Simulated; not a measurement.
# PbPr3, a composed functional: a self-consistent calculation at fixed positions

Program: an electronic-structure code (development build), plane waves with its own PAW datasets. The cell matches entry 1522502 of the Crystallography Open Database, at 1.041 times its volume per atom.

## Input

Lengths are in Å, energies in eV and positions fractional. Keys for the starting density, mixing and convergence are left out.

```yaml
crystal:
  lattice:
    - [5.014629, 0.0, 0.0]
    - [0.0, 5.014629, 0.0]
    - [0.0, 0.0, 5.014629]
  atoms:
    - { symbol: Pb, position: [0.0, 0.0, 0.0] }
    - { symbol: Pr, position: [0.0, 0.5, 0.5] }
    - { symbol: Pr, position: [0.5, 0.0, 0.5] }
    - { symbol: Pr, position: [0.5, 0.5, 0.0] }
kpoints:
  mp_grid: { grid: [4, 4, 4], shift: [0.0, 0.0, 0.0] }
magnetization:
  spin_polarized: false
scf:
  occupations: { method: fermi_dirac }
  lower_state_search: "off"
hamiltonian:
  pseudopotentials: { kind: paw }
  xc: { exchange: pbe, correlation: lyp }
basis:
  ecutwfc: 420
```

## Result

- Free energy: -32675.6548 eV per cell, -8168.9137 eV per atom (its zero depends on the PAW datasets)
- Energy extrapolated to zero smearing: -32675.0973 eV per cell
- Valence electrons: 53
- k-points at the start of the run: 10
- Spin: not polarised

Electrons near each atom are the smooth valence density's integral over a sphere (radii in Å: Pb 1.40, Pr 1.40). The spheres may overlap, only waves up to 11 Å⁻¹ are summed, and the values aren't ionic charges.

| Atom | Electrons |
|---|---|
| Pb 1 | 12.16 |
| Pr 2 | 10.51 |
| Pr 3 | 10.51 |
| Pr 4 | 10.51 |

Long-wave Fourier components of the smooth valence density, as its integral over the cell times exp(-iG·r), in electrons:

| h k l | d, Å | Re | Im |
|---|---|---|---|
| 0 0 1 | 5.015 | 1.67 | 0.00 |
| 0 1 0 | 5.015 | 1.67 | 0.00 |
| 1 0 0 | 5.015 | 1.67 | 0.00 |
| 0 1 1 | 3.546 | 1.99 | 0.00 |
| 0 1 -1 | 3.546 | 1.99 | 0.00 |
| 1 0 1 | 3.546 | 1.99 | 0.00 |
| 1 0 -1 | 3.546 | 1.99 | 0.00 |
| 1 1 0 | 3.546 | 1.99 | 0.00 |
| 1 -1 0 | 3.546 | 1.99 | 0.00 |
| 1 1 1 | 2.895 | 23.1 | 0.00 |
| 1 1 -1 | 2.895 | 23.1 | 0.00 |
| 1 -1 1 | 2.895 | 23.1 | 0.00 |
| 1 -1 -1 | 2.895 | 23.1 | 0.00 |
| 0 0 2 | 2.507 | 18.5 | 0.00 |

This state isn't known to be the ground state.
